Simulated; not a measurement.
# OTi, a composed functional: a self-consistent calculation at fixed positions

Program: an electronic-structure code (development build), plane waves with its own PAW datasets. The cell is a known structure type with other elements put in, then strained and with its atoms displaced. It was generated, and needn't be a real material.

## Input

Lengths are in Å, energies in eV and positions fractional. Keys for the starting density, mixing and convergence are left out.

```yaml
crystal:
  lattice:
    - [0.073955, 2.170434, 2.13805]
    - [2.165995, 0.029711, 2.182294]
    - [2.242485, 2.291168, -0.046779]
  atoms:
    - { symbol: O, position: [0.041485, 0.005009, 0.939976] }
    - { symbol: Ti, position: [0.521735, 0.501389, 0.527833] }
kpoints:
  mp_grid: { grid: [7, 7, 7], shift: [0.5, 0.5, 0.0] }
magnetization:
  spin_polarized: false
scf:
  occupations: { method: fermi_dirac }
  lower_state_search: "off"
hamiltonian:
  pseudopotentials: { kind: paw }
  xc: { exchange: rpw86, correlation: pbe }
basis:
  ecutwfc: 420
```

## Result

- Free energy: -3095.7280 eV per cell, -1547.8640 eV per atom (its zero depends on the PAW datasets)
- Energy extrapolated to zero smearing: -3095.7028 eV per cell
- Valence electrons: 18
- k-points at the start of the run: 172
- Spin: not polarised

Electrons near each atom are the smooth valence density's integral over a sphere (radii in Å: O 0.95, Ti 1.40). The spheres may overlap, only waves up to 11 Å⁻¹ are summed, and the values aren't ionic charges.

| Atom | Electrons |
|---|---|
| O 1 | 5.77 |
| Ti 2 | 11.34 |

Long-wave Fourier components of the smooth valence density, as its integral over the cell times exp(-iG·r), in electrons:

| h k l | d, Å | Re | Im |
|---|---|---|---|
| 0 0 1 | 2.620 | -2.71 | 2.68 |
| 1 1 1 | 2.547 | -2.12 | 2.38 |
| 0 1 0 | 2.501 | -2.38 | -0.07 |
| 1 0 0 | 2.435 | -2.37 | -0.16 |
| 1 0 1 | 2.211 | 8.66 | -1.30 |
| 1 1 0 | 2.182 | 8.61 | -1.76 |
| 0 1 1 | 2.163 | 8.43 | 0.15 |
| 1 1 2 | 1.602 | 4.92 | -0.67 |
| 0 1 -1 | 1.586 | 5.24 | -0.28 |
| 1 2 1 | 1.537 | 4.92 | -0.91 |
| 1 0 -1 | 1.536 | 4.70 | -1.04 |
| 2 1 1 | 1.522 | 4.65 | -1.69 |
| 1 -1 0 | 1.496 | 4.71 | -0.80 |
| 1 0 2 | 1.371 | -0.89 | 1.82 |

This state isn't known to be the ground state.
